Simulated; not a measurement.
# EuNi2Sb2, PBE: a self-consistent calculation at fixed positions

Program: an electronic-structure code (development build), plane waves with its own PAW datasets. The cell is a known structure type with other elements put in, then strained and with its atoms displaced. It was generated, and needn't be a real material.

## Input

Lengths are in Å, energies in eV and positions fractional. Keys for the starting density, mixing and convergence are left out.

```yaml
crystal:
  lattice:
    - [-2.919648, 2.90672, 0.018309]
    - [-0.024646, 2.921978, 6.218569]
    - [2.900751, 2.88763, 0.004309]
  atoms:
    - { symbol: Eu, position: [0.097239, 0.9702, 0.00139] }
    - { symbol: Ni, position: [0.741813, 0.496795, 0.220547] }
    - { symbol: Ni, position: [0.239449, 0.493678, 0.738941] }
    - { symbol: Sb, position: [0.59334, 0.747017, 0.594567] }
    - { symbol: Sb, position: [0.404757, 0.327407, 0.35045] }
kpoints:
  mp_grid: { grid: [5, 3, 5], shift: [0.5, 0.0, 0.0] }
magnetization:
  spin_polarized: false
scf:
  occupations: { method: fermi_dirac }
  lower_state_search: "off"
hamiltonian:
  pseudopotentials: { kind: paw }
  xc: pbe
basis:
  ecutwfc: 420
```

## Result

- Free energy: -33408.6544 eV per cell, -6681.7309 eV per atom (its zero depends on the PAW datasets)
- Energy extrapolated to zero smearing: -33408.1996 eV per cell
- Valence electrons: 83
- k-points at the start of the run: 38
- Spin: not polarised

Electrons near each atom are the smooth valence density's integral over a sphere (radii in Å: Eu 1.40, Ni 1.38, Sb 1.40). The spheres may overlap, only waves up to 11 Å⁻¹ are summed, and the values aren't ionic charges.

| Atom | Electrons |
|---|---|
| Eu 1 | 14.77 |
| Ni 2 | 18.14 |
| Ni 3 | 17.96 |
| Sb 4 | 13.38 |
| Sb 5 | 13.76 |

Long-wave Fourier components of the smooth valence density, as the integral over the cell of the density times exp(-iG·r), in electrons:

| h k l | d, Å | Re | Im |
|---|---|---|---|
| 0 1 0 | 6.207 | -25.6 | 3.22 |
| 1 1 0 | 3.921 | 3.23 | -3.34 |
| 1 0 0 | 3.900 | -8.02 | -6.86 |
| 0 1 1 | 3.890 | -0.43 | 2.48 |
| 0 0 1 | 3.885 | -1.76 | -2.53 |
| 0 2 0 | 3.103 | 22.5 | 12.7 |
| 1 2 0 | 2.933 | 25.4 | -9.89 |
| 0 2 1 | 2.913 | 25.7 | -1.33 |
| 1 0 -1 | 2.910 | -2.31 | -6.30 |
| 0 1 -1 | 2.907 | 20.8 | -3.81 |
| 1 -1 0 | 2.906 | 19.1 | -3.66 |
| 1 1 1 | 2.897 | -2.39 | -10.5 |
| 1 1 -1 | 2.640 | 27.2 | -1.79 |
| 1 2 1 | 2.633 | 22.9 | 7.17 |

This state isn't known to be the ground state. Spin polarisation was switched off, and a magnetic state may lie much lower.
